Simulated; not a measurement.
# Ga2P2O8, a composed functional: a self-consistent calculation at fixed positions

Program: an electronic-structure code (development build), plane waves with its own PAW datasets. The cell matches entry 2310639 of the Crystallography Open Database, at 1.023 times its volume per atom.

## Input

Lengths are in Å, energies in eV and positions fractional. Keys for the starting density, mixing and convergence are left out.

```yaml
crystal:
  lattice:
    - [3.509968, 3.509968, 0.0]
    - [3.509968, -3.509968, 0.0]
    - [0.0, 0.0, -6.918169]
  atoms:
    - { symbol: Ga, position: [0.183, 0.817, 0.75] }
    - { symbol: Ga, position: [0.817, 0.183, 0.25] }
    - { symbol: P, position: [0.327, 0.327, 0.0] }
    - { symbol: P, position: [0.673, 0.673, 0.5] }
    - { symbol: O, position: [0.635, 0.277, 0.035] }
    - { symbol: O, position: [0.365, 0.723, 0.535] }
    - { symbol: O, position: [0.277, 0.635, 0.965] }
    - { symbol: O, position: [0.723, 0.365, 0.465] }
    - { symbol: O, position: [0.233, 0.163, 0.818] }
    - { symbol: O, position: [0.767, 0.837, 0.318] }
    - { symbol: O, position: [0.163, 0.233, 0.182] }
    - { symbol: O, position: [0.837, 0.767, 0.682] }
kpoints:
  mp_grid: { grid: [4, 4, 3], shift: [0.5, 0.5, 0.0] }
magnetization:
  spin_polarized: false
scf:
  occupations: { method: fermi_dirac }
  lower_state_search: "off"
hamiltonian:
  pseudopotentials: { kind: paw }
  xc: { exchange: { b88: 0.38, rpw86: 0.62 }, correlation: pbesol }
basis:
  ecutwfc: 420
```

## Result

- Free energy: -13744.1136 eV per cell, -1145.3428 eV per atom (its zero depends on the PAW datasets)
- Energy extrapolated to zero smearing: -13744.1136 eV per cell
- Valence electrons: 84
- k-points at the start of the run: 12
- Spin: not polarised

Electrons near each atom are the smooth valence density's integral over a sphere (radii in Å: Ga 1.40, P 1.39, O 0.95). The spheres may overlap, only waves up to 11 Å⁻¹ are summed, and the values aren't ionic charges.

| Atom | Electrons |
|---|---|
| Ga 1 | 13.59 |
| Ga 2 | 13.59 |
| P 3 | 9.08 |
| P 4 | 9.08 |
| O 5 | 5.92 |
| O 6 | 5.92 |
| O 7 | 5.92 |
| O 8 | 5.92 |
| O 9 | 5.93 |
| O 10 | 5.93 |
| O 11 | 5.93 |
| O 12 | 5.93 |

Long-wave Fourier components of the smooth valence density, as its integral over the cell times exp(-iG·r), in electrons:

| h k l | d, Å | Re | Im |
|---|---|---|---|
| 0 1 0 | 4.964 | 3.78 | 0.00 |
| 1 0 0 | 4.964 | 3.78 | 0.00 |
| 0 1 1 | 4.033 | -23.6 | -14.6 |
| 0 1 -1 | 4.033 | 23.6 | -14.6 |
| 1 0 1 | 4.033 | 23.6 | -14.6 |
| 1 0 -1 | 4.033 | -23.6 | -14.6 |
| 1 1 0 | 3.510 | 17.9 | 0.00 |
| 1 -1 0 | 3.510 | -3.48 | 0.00 |
| 0 0 2 | 3.459 | -10.4 | 0.00 |
| 1 1 1 | 3.130 | 0.00 | 7.34 |
| 1 1 -1 | 3.130 | 0.00 | 7.34 |
| 1 -1 1 | 3.130 | 17.5 | 0.00 |
| 1 -1 -1 | 3.130 | -17.5 | 0.00 |
| 0 1 2 | 2.838 | -18.5 | 0.89 |

This state isn't known to be the ground state.
